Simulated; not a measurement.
# K2OsCl6, HSE06: a self-consistent calculation at fixed positions

Program: an electronic-structure code (development build), plane waves with its own PAW datasets. The cell is strained, with displaced atoms. It was generated, and needn't be a real material.

## Input

Lengths are in Å, energies in eV and positions fractional. Keys for the starting density, mixing and convergence are left out.

```yaml
crystal:
  lattice:
    - [0.053984, 4.880217, 4.842627]
    - [4.952852, 0.01766, 4.878952]
    - [4.926758, 4.890447, 0.043754]
  atoms:
    - { symbol: K, position: [0.245087, 0.253358, 0.21526] }
    - { symbol: K, position: [0.767965, 0.73833, 0.721561] }
    - { symbol: Os, position: [0.997892, 0.997093, 0.985569] }
    - { symbol: Cl, position: [0.771425, 0.241761, 0.264496] }
    - { symbol: Cl, position: [0.23265, 0.7614, 0.235976] }
    - { symbol: Cl, position: [0.293797, 0.724073, 0.757755] }
    - { symbol: Cl, position: [0.725544, 0.253742, 0.766733] }
    - { symbol: Cl, position: [0.300859, 0.217648, 0.722409] }
    - { symbol: Cl, position: [0.754201, 0.777604, 0.233791] }
kpoints:
  mp_grid: { grid: [2, 2, 2], shift: [0, 0, 0] }
magnetization:
  spin_polarized: false
scf:
  occupations: { method: fermi_dirac, width: 0.0334 }
hamiltonian:
  pseudopotentials: { kind: paw }
  xc: hse06
basis:
  ecutwfc: 420
```

## Result

The hybrid ran on the mesh above. Its free energy and density were then corrected to a 3×3×3 mesh, by adding the change that a PBE run showed between the two meshes.

- Free energy: -20953.0123 eV per cell, -2328.1125 eV per atom (its zero depends on the PAW datasets)
- Valence electrons: 76
- k-points at the start of the run: 8
- Spin: not polarised

Electrons near each atom are the smooth valence density's integral over a sphere (radii in Å: K 1.40, Os 1.40, Cl 1.28). The spheres may overlap, only waves up to 11 Å⁻¹ are summed, and the values aren't ionic charges.

| Atom | Electrons |
|---|---|
| K 1 | 7.80 |
| K 2 | 7.80 |
| Os 3 | 14.56 |
| Cl 4 | 6.19 |
| Cl 5 | 6.25 |
| Cl 6 | 6.21 |
| Cl 7 | 6.23 |
| Cl 8 | 6.20 |
| Cl 9 | 6.30 |

Long-wave Fourier components of the smooth valence density, as the integral over the cell of the density times exp(-iG·r), in electrons:

| h k l | d, Å | Re | Im |
|---|---|---|---|
| 1 1 1 | 5.674 | 14.0 | 1.42 |
| 0 1 0 | 5.647 | 14.4 | 0.08 |
| 0 0 1 | 5.607 | 13.9 | 1.22 |
| 1 0 0 | 5.591 | 11.5 | 0.46 |
| 0 1 1 | 4.912 | 9.33 | -1.12 |
| 1 0 1 | 4.876 | 9.41 | -5.54 |
| 1 1 0 | 4.838 | 9.64 | 2.15 |
| 1 2 1 | 3.476 | 13.0 | 4.61 |
| 1 1 2 | 3.471 | 12.2 | 8.83 |
| 1 -1 0 | 3.451 | 12.7 | -1.17 |
| 2 1 1 | 3.437 | 12.4 | -0.13 |
| 0 1 -1 | 3.432 | 12.7 | 0.12 |
| 1 0 -1 | 3.419 | 12.8 | 1.34 |
| 1 2 2 | 2.975 | 12.3 | 2.37 |

This state isn't known to be the ground state.
